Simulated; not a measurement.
# TiOs, r2SCAN: a self-consistent calculation at fixed positions

Program: an electronic-structure code (development build), plane waves with its own PAW datasets. The cell matches entry 1537945 of the Crystallography Open Database, at 0.995 times its volume per atom.

## Input

Lengths are in Å, energies in eV and positions fractional. Keys for the starting density, mixing and convergence are left out.

```yaml
crystal:
  lattice:
    - [3.075131, 0.0, 0.0]
    - [0.0, 3.075131, 0.0]
    - [0.0, 0.0, 3.075131]
  atoms:
    - { symbol: Ti, position: [0.5, 0.5, 0.5] }
    - { symbol: Os, position: [0.0, 0.0, 0.0] }
kpoints:
  mp_grid: { grid: [6, 6, 6], shift: [0.0, 0.0, 0.0] }
magnetization:
  spin_polarized: false
scf:
  occupations: { method: fermi_dirac }
  lower_state_search: "off"
hamiltonian:
  pseudopotentials: { kind: paw }
  xc: r2scan
basis:
  ecutwfc: 500
```

## Result

- Free energy: -13903.6249 eV per cell, -6951.8125 eV per atom (its zero depends on the PAW datasets)
- Energy extrapolated to zero smearing: -13903.6193 eV per cell
- Valence electrons: 28
- k-points at the start of the run: 20
- Spin: not polarised

Electrons near each atom are the smooth valence density's integral over a sphere (radii in Å: Ti 1.40, Os 1.40). The spheres may overlap, only waves up to 11 Å⁻¹ are summed, and the values aren't ionic charges.

| Atom | Electrons |
|---|---|
| Ti 1 | 11.34 |
| Os 2 | 15.03 |

Long-wave Fourier components of the smooth valence density, as its integral over the cell times exp(-iG·r), in electrons:

| h k l | d, Å | Re | Im |
|---|---|---|---|
| 0 0 1 | 3.075 | 1.91 | 0.00 |
| 0 1 0 | 3.075 | 1.91 | 0.00 |
| 1 0 0 | 3.075 | 1.91 | 0.00 |
| 0 1 1 | 2.174 | 11.1 | 0.00 |
| 0 1 -1 | 2.174 | 11.1 | 0.00 |
| 1 0 1 | 2.174 | 11.1 | 0.00 |
| 1 0 -1 | 2.174 | 11.1 | 0.00 |
| 1 1 0 | 2.174 | 11.1 | 0.00 |
| 1 -1 0 | 2.174 | 11.1 | 0.00 |
| 1 1 1 | 1.775 | -0.07 | 0.00 |
| 1 1 -1 | 1.775 | -0.07 | 0.00 |
| 1 -1 1 | 1.775 | -0.07 | 0.00 |
| 1 -1 -1 | 1.775 | -0.07 | 0.00 |
| 0 0 2 | 1.538 | 5.80 | 0.00 |

This state isn't known to be the ground state.
